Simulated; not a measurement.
# BaSnAg2S4, a composed functional: a self-consistent calculation at fixed positions

Program: an electronic-structure code (development build), plane waves with its own PAW datasets. The cell is a known structure type with other elements put in, at an estimated volume. It was generated, and needn't be a real material.

## Input

Lengths are in Å, energies in eV and positions fractional. Keys for the starting density, mixing and convergence are left out.

```yaml
crystal:
  lattice:
    - [-3.404649, 3.58839, 3.989412]
    - [3.404649, -3.58839, 3.989412]
    - [3.404649, 3.58839, -3.989412]
  atoms:
    - { symbol: Ba, position: [0.0, 0.0, 0.0] }
    - { symbol: Sn, position: [0.5, 0.5, 0.0] }
    - { symbol: Ag, position: [0.69269, 0.19269, 0.5] }
    - { symbol: Ag, position: [0.30731, 0.80731, 0.5] }
    - { symbol: S, position: [0.52386, 0.53313, 0.40103] }
    - { symbol: S, position: [0.1321, 0.12283, 0.59897] }
    - { symbol: S, position: [0.47614, 0.87717, 0.00927] }
    - { symbol: S, position: [0.8679, 0.46687, 0.99073] }
kpoints:
  mp_grid: { grid: [4, 4, 4], shift: [0.0, 0.0, 0.0] }
magnetization:
  spin_polarized: false
scf:
  occupations: { method: fermi_dirac }
  lower_state_search: "off"
hamiltonian:
  pseudopotentials: { kind: paw }
  xc: { exchange: { slater: 0.51, pbe: 0.49 }, correlation: pbe }
basis:
  ecutwfc: 420
```

## Result

- Free energy: -30257.0730 eV per cell, -3782.1341 eV per atom (its zero depends on the PAW datasets)
- Energy extrapolated to zero smearing: -30257.0706 eV per cell
- Valence electrons: 86
- k-points at the start of the run: 18
- Spin: not polarised

Electrons near each atom are the smooth valence density's integral over a sphere (radii in Å: Ba 1.40, Sn 1.40, Ag 1.40, S 1.32). The spheres may overlap, only waves up to 11 Å⁻¹ are summed, and the values aren't ionic charges.

| Atom | Electrons |
|---|---|
| Ba 1 | 7.33 |
| Sn 2 | 12.41 |
| Ag 3 | 18.05 |
| Ag 4 | 18.05 |
| S 5 | 5.32 |
| S 6 | 5.32 |
| S 7 | 5.32 |
| S 8 | 5.32 |

Long-wave Fourier components of the smooth valence density, as its integral over the cell times exp(-iG·r), in electrons:

| h k l | d, Å | Re | Im |
|---|---|---|---|
| 0 1 -1 | 5.336 | -19.1 | 0.00 |
| 1 0 0 | 5.336 | -19.1 | 0.00 |
| 0 1 0 | 5.179 | 4.54 | 0.00 |
| 1 0 -1 | 5.179 | 4.54 | 0.00 |
| 0 0 1 | 4.940 | -13.3 | 0.00 |
| 1 -1 0 | 4.940 | -13.3 | 0.00 |
| 1 1 -1 | 3.989 | -15.7 | 0.00 |
| 1 -1 1 | 3.588 | 31.4 | 0.00 |
| 1 -1 -1 | 3.405 | 29.8 | 0.00 |
| 0 2 -1 | 3.104 | 30.7 | 8.33 |
| 1 1 0 | 3.104 | 30.7 | -8.33 |
| 1 1 -2 | 3.104 | 30.7 | -8.33 |
| 2 0 -1 | 3.104 | 30.7 | 8.33 |
| 2 -1 0 | 2.950 | 5.16 | -5.51 |

This state isn't known to be the ground state.
